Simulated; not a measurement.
# Li4B2O6, PBE: a self-consistent calculation at fixed positions

Program: an electronic-structure code (development build), plane waves with its own PAW datasets. The cell is a known structure type with other elements put in, then strained and with its atoms displaced. It was generated, and needn't be a real material.

## Input

Lengths are in Å, energies in eV and positions fractional. Keys for the starting density, mixing and convergence are left out.

```yaml
crystal:
  lattice:
    - [4.623372, 0.129075, -0.110721]
    - [2.383478, 4.157528, 0.029316]
    - [1.731623, 1.650961, 5.368863]
  atoms:
    - { symbol: Li, position: [0.727407, 0.145284, 0.144989] }
    - { symbol: Li, position: [0.250557, 0.883973, 0.854987] }
    - { symbol: Li, position: [0.366262, 0.734651, 0.363478] }
    - { symbol: Li, position: [0.665842, 0.245862, 0.656081] }
    - { symbol: B, position: [0.082576, 0.387594, 0.263233] }
    - { symbol: B, position: [0.915004, 0.612388, 0.725066] }
    - { symbol: O, position: [0.117945, 0.698785, 0.230816] }
    - { symbol: O, position: [0.875023, 0.33515, 0.802608] }
    - { symbol: O, position: [0.357092, 0.111633, 0.249653] }
    - { symbol: O, position: [0.642792, 0.895302, 0.777338] }
    - { symbol: O, position: [0.251699, 0.572941, 0.676846] }
    - { symbol: O, position: [0.77826, 0.4108, 0.331293] }
kpoints:
  mp_grid: { grid: [5, 5, 4], shift: [0.0, 0.5, 0.5] }
magnetization:
  spin_polarized: false
scf:
  occupations: { method: fermi_dirac, width: 0.046 }
  lower_state_search: "off"
hamiltonian:
  pseudopotentials: { kind: paw }
  xc: pbe
basis:
  ecutwfc: 420
```

## Result

- Free energy: -4540.9930 eV per cell, -378.4161 eV per atom (its zero depends on the PAW datasets)
- Energy extrapolated to zero smearing: -4540.9473 eV per cell
- Valence electrons: 54
- k-points at the start of the run: 50
- Spin: not polarised

Electrons near each atom are the smooth valence density's integral over a sphere (radii in Å: Li 1.40, B 1.15, O 0.95). The spheres may overlap, only waves up to 11 Å⁻¹ are summed, and the values aren't ionic charges.

| Atom | Electrons |
|---|---|
| Li 1 | 4.11 |
| Li 2 | 3.82 |
| Li 3 | 6.34 |
| Li 4 | 6.10 |
| B 5 | 5.64 |
| B 6 | 5.50 |
| O 7 | 5.71 |
| O 8 | 5.90 |
| O 9 | 5.95 |
| O 10 | 5.87 |
| O 11 | 5.78 |
| O 12 | 5.90 |

Long-wave Fourier components of the smooth valence density, as its integral over the cell times exp(-iG·r), in electrons:

| h k l | d, Å | Re | Im |
|---|---|---|---|
| 0 0 1 | 5.374 | -2.26 | -0.07 |
| 1 0 0 | 3.931 | 1.76 | 0.35 |
| 0 1 0 | 3.896 | -4.88 | -0.51 |
| 1 1 1 | 3.881 | -3.37 | -0.59 |
| 1 1 0 | 3.784 | 0.83 | -0.52 |
| 0 1 1 | 3.742 | 3.07 | -1.09 |
| 1 0 1 | 3.326 | -4.68 | 0.47 |
| 1 0 -1 | 3.039 | 7.50 | 1.71 |
| 0 1 -1 | 2.777 | 7.07 | 0.25 |
| 1 1 2 | 2.750 | 18.3 | -2.24 |
| 0 0 2 | 2.687 | -24.0 | 3.23 |
| 1 1 -1 | 2.649 | -1.08 | -0.18 |
| 0 1 2 | 2.615 | 1.48 | 0.01 |
| 1 2 1 | 2.396 | 11.7 | -0.07 |

This state isn't known to be the ground state.
